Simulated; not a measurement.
# Cl4Ir, a composed functional: a self-consistent calculation at fixed positions

Program: an electronic-structure code (development build), plane waves with its own PAW datasets. The cell is a known structure type with other elements put in, then strained and with its atoms displaced. It was generated, and needn't be a real material.

## Input

Lengths are in Å, energies in eV and positions fractional. Keys for the starting density, mixing and convergence are left out.

```yaml
crystal:
  lattice:
    - [3.837046, 4.00981, -0.005592]
    - [3.858758, -4.030488, 0.023067]
    - [-0.007846, 0.012254, -3.465864]
  atoms:
    - { symbol: Cl, position: [0.181918, 0.787229, 0.495978] }
    - { symbol: Cl, position: [0.811552, 0.188303, 0.545073] }
    - { symbol: Ir, position: [0.983276, 0.043963, 0.028887] }
    - { symbol: Cl, position: [0.283534, 0.2822, 0.087048] }
    - { symbol: Cl, position: [0.758079, 0.715525, 0.985229] }
kpoints:
  mp_grid: { grid: [3, 3, 5], shift: [0.0, 0.0, 0.0] }
magnetization:
  spin_polarized: false
scf:
  occupations: { method: cold, width: 0.019 }
  lower_state_search: "off"
hamiltonian:
  pseudopotentials: { kind: paw }
  xc:
    exchange: { pbe: { weight: 1.0, kappa: 0.514, mu: 0.1159 } }
    correlation: pbe
basis:
  ecutwfc: 420
```

## Result

- Free energy: -15987.0342 eV per cell, -3197.4068 eV per atom (its zero depends on the PAW datasets)
- Energy extrapolated to zero smearing: -15987.0339 eV per cell
- Valence electrons: 45
- k-points at the start of the run: 23
- Spin: not polarised

Electrons near each atom are the smooth valence density's integral over a sphere (radii in Å: Cl 1.28, Ir 1.40). The spheres may overlap, only waves up to 11 Å⁻¹ are summed, and the values aren't ionic charges.

| Atom | Electrons |
|---|---|
| Cl 1 | 6.14 |
| Cl 2 | 6.57 |
| Ir 3 | 16.66 |
| Cl 4 | 6.39 |
| Cl 5 | 6.31 |

Long-wave Fourier components of the smooth valence density, as its integral over the cell times exp(-iG·r), in electrons:

| h k l | d, Å | Re | Im |
|---|---|---|---|
| 0 1 0 | 5.574 | 14.7 | -3.51 |
| 1 0 0 | 5.545 | 17.6 | 1.65 |
| 1 -1 0 | 4.020 | 13.6 | 3.67 |
| 1 1 0 | 3.848 | 11.8 | -0.12 |
| 0 0 1 | 3.466 | 10.5 | -2.71 |
| 0 1 -1 | 2.954 | 7.44 | -1.37 |
| 1 0 1 | 2.941 | 3.71 | 0.54 |
| 1 0 -1 | 2.937 | 9.20 | 2.65 |
| 0 1 1 | 2.933 | 4.37 | -3.50 |
| 0 2 0 | 2.787 | -2.83 | -5.63 |
| 2 0 0 | 2.772 | -1.07 | 3.38 |
| 1 -1 1 | 2.634 | 17.0 | -0.80 |
| 1 -1 -1 | 2.616 | 16.7 | 5.40 |
| 1 1 -1 | 2.581 | -2.17 | -1.66 |

This state isn't known to be the ground state.
